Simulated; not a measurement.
# B2Rb6P3, PBE: a self-consistent calculation at fixed positions

Program: an electronic-structure code (development build), plane waves with its own PAW datasets. The cell is a crystal's, with a point defect. It was generated, and needn't be a real material.

## Input

Lengths are in Å, energies in eV and positions fractional. Keys for the starting density, mixing and convergence are left out.

```yaml
crystal:
  lattice:
    - [4.591464, 4.523971, 0.062874]
    - [4.567986, -4.49972, -0.052409]
    - [3.163766, -0.10177, -9.386529]
  atoms:
    - { symbol: B, position: [0.219881, 0.787188, 0.746603] }
    - { symbol: B, position: [0.789912, 0.216982, 0.251513] }
    - { symbol: Rb, position: [0.163029, 0.838841, 0.252878] }
    - { symbol: Rb, position: [0.836932, 0.151749, 0.751053] }
    - { symbol: P, position: [0.345658, 0.906343, 0.859604] }
    - { symbol: P, position: [0.896533, 0.343342, 0.360203] }
    - { symbol: P, position: [0.652888, 0.09935, 0.149208] }
    - { symbol: Rb, position: [0.34576, 0.24798, 0.484054] }
    - { symbol: Rb, position: [0.760264, 0.651479, 0.018023] }
    - { symbol: Rb, position: [0.646618, 0.753897, 0.522174] }
    - { symbol: Rb, position: [0.244395, 0.34281, 0.978059] }
kpoints:
  mp_grid: { grid: [3, 3, 2], shift: [0.5, 0.0, 0.0] }
magnetization:
  spin_polarized: false
scf:
  occupations: { method: fermi_dirac }
  lower_state_search: "off"
hamiltonian:
  pseudopotentials: { kind: paw }
  xc: pbe
basis:
  ecutwfc: 420
```

## Result

- Free energy: -22183.9491 eV per cell, -2016.7226 eV per atom (its zero depends on the PAW datasets)
- Energy extrapolated to zero smearing: -22183.8546 eV per cell
- Valence electrons: 75
- k-points at the start of the run: 10
- Spin: not polarised

Electrons near each atom are the smooth valence density's integral over a sphere (radii in Å: B 1.15, Rb 1.40, P 1.39). The spheres may overlap, only waves up to 11 Å⁻¹ are summed, and the values aren't ionic charges.

| Atom | Electrons |
|---|---|
| B 1 | 2.55 |
| B 2 | 3.13 |
| Rb 3 | 7.46 |
| Rb 4 | 7.46 |
| P 5 | 4.60 |
| P 6 | 4.72 |
| P 7 | 4.67 |
| Rb 8 | 7.47 |
| Rb 9 | 7.47 |
| Rb 10 | 7.46 |
| Rb 11 | 7.47 |

Long-wave Fourier components of the smooth valence density, as its integral over the cell times exp(-iG·r), in electrons:

| h k l | d, Å | Re | Im |
|---|---|---|---|
| 0 0 1 | 9.388 | 2.57 | -3.16 |
| 1 0 0 | 6.296 | -0.46 | 2.19 |
| 0 1 0 | 6.216 | 5.80 | -3.44 |
| 0 1 1 | 5.889 | -2.51 | 3.90 |
| 1 0 1 | 5.838 | 4.44 | -3.93 |
| 1 0 -1 | 4.778 | 3.17 | 1.26 |
| 0 0 2 | 4.694 | 4.84 | 3.49 |
| 0 1 -1 | 4.682 | -2.83 | -0.10 |
| 1 1 1 | 4.528 | 1.42 | 1.79 |
| 1 -1 0 | 4.511 | 0.77 | 1.04 |
| 1 1 0 | 4.341 | -3.64 | -3.14 |
| 0 1 2 | 4.284 | -10.1 | -1.41 |
| 1 0 2 | 4.221 | -4.43 | 2.17 |
| 1 -1 -1 | 4.105 | 6.23 | -3.94 |

This state isn't known to be the ground state.
